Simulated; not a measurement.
# Gd2Ir4, RPBE: a self-consistent calculation at fixed positions

Program: an electronic-structure code (development build), plane waves with its own PAW datasets. The cell matches entry 2310173 of the Crystallography Open Database, at 1.004 times its volume per atom.

## Input

Lengths are in Å, energies in eV and positions fractional. Keys for the starting density, mixing and convergence are left out.

```yaml
crystal:
  lattice:
    - [0.0, 3.7801765, 3.7801765]
    - [3.7801765, 0.0, 3.7801765]
    - [3.7801765, 3.7801765, 0.0]
  atoms:
    - { symbol: Gd, position: [0.0, 0.0, 0.0], spin: 7, spin_axis: [-0.47259, -0.85441, 0.21599] }
    - { symbol: Gd, position: [0.25, 0.25, 0.25], spin: 7, spin_axis: [-0.93048, -0.36596, -0.01681] }
    - { symbol: Ir, position: [0.625, 0.625, 0.625], spin: 1, spin_axis: [0.57276, -0.77914, 0.25474] }
    - { symbol: Ir, position: [0.125, 0.625, 0.625], spin: 1, spin_axis: [-0.18766, -0.84842, 0.49493] }
    - { symbol: Ir, position: [0.625, 0.625, 0.125], spin: 1, spin_axis: [0.01707, -0.2649, -0.96412] }
    - { symbol: Ir, position: [0.625, 0.125, 0.625], spin: 1, spin_axis: [-0.04023, 0.32038, 0.94643] }
kpoints:
  mp_grid: { grid: [4, 4, 4], shift: [0.0, 0.0, 0.0] }
magnetization:
  noncollinear: true
  spin_orbit: false
scf:
  occupations: { method: fermi_dirac }
hamiltonian:
  pseudopotentials: { kind: paw }
  xc: rpbe
basis:
  ecutwfc: 420
```

## Result

- Free energy: -66485.9451 eV per cell, -11080.9909 eV per atom (its zero depends on the PAW datasets)
- Energy extrapolated to zero smearing: -66485.8768 eV per cell
- Valence electrons: 104
- k-points at the start of the run: 64
- Spin: spinor wavefunctions
- Total spin moment of the cell: about (-10.4, -9.0, 1.5) μB

Electrons near each atom are the smooth valence density's integral over a sphere (radii in Å: Gd 1.40, Ir 1.40). The spheres may overlap, only waves up to 11 Å⁻¹ are summed, and the values aren't ionic charges. The spin moments are the program's own, under a smooth weight round each atom that overlaps its neighbours', so an atom can show some of a neighbour's spin and they needn't add up to the total.

| Atom | Electrons | Spin moment (x, y, z), μB |
|---|---|---|
| Gd 1 | 15.83 | -4.98, -4.36, 0.72 |
| Gd 2 | 15.83 | -5.02, -4.32, 0.69 |
| Ir 3 | 16.14 | 0.04, 0.04, -0.01 |
| Ir 4 | 16.14 | 0.04, 0.04, -0.01 |
| Ir 5 | 16.14 | 0.04, 0.04, -0.01 |
| Ir 6 | 16.14 | 0.04, 0.04, -0.01 |

Long-wave Fourier components of the smooth valence density, as its integral over the cell times exp(-iG·r), in electrons:

| h k l | d, Å | Re | Im |
|---|---|---|---|
| 0 0 1 | 4.365 | -5.02 | 5.02 |
| 0 1 0 | 4.365 | -5.02 | 5.02 |
| 1 0 0 | 4.365 | -5.02 | 5.02 |
| 1 1 1 | 4.365 | -5.02 | -5.02 |
| 0 1 -1 | 2.673 | 18.5 | 0.00 |
| 1 0 -1 | 2.673 | 18.5 | 0.00 |
| 1 1 2 | 2.673 | 18.5 | 0.00 |
| 1 2 1 | 2.673 | 18.5 | 0.00 |
| 1 -1 0 | 2.673 | 18.5 | 0.00 |
| 2 1 1 | 2.673 | 18.5 | 0.00 |
| 0 1 2 | 2.280 | 17.9 | 17.9 |
| 0 2 1 | 2.280 | 17.9 | 17.9 |
| 1 0 2 | 2.280 | 17.9 | 17.9 |
| 1 1 -1 | 2.280 | 17.9 | -17.9 |

This state isn't known to be the ground state.
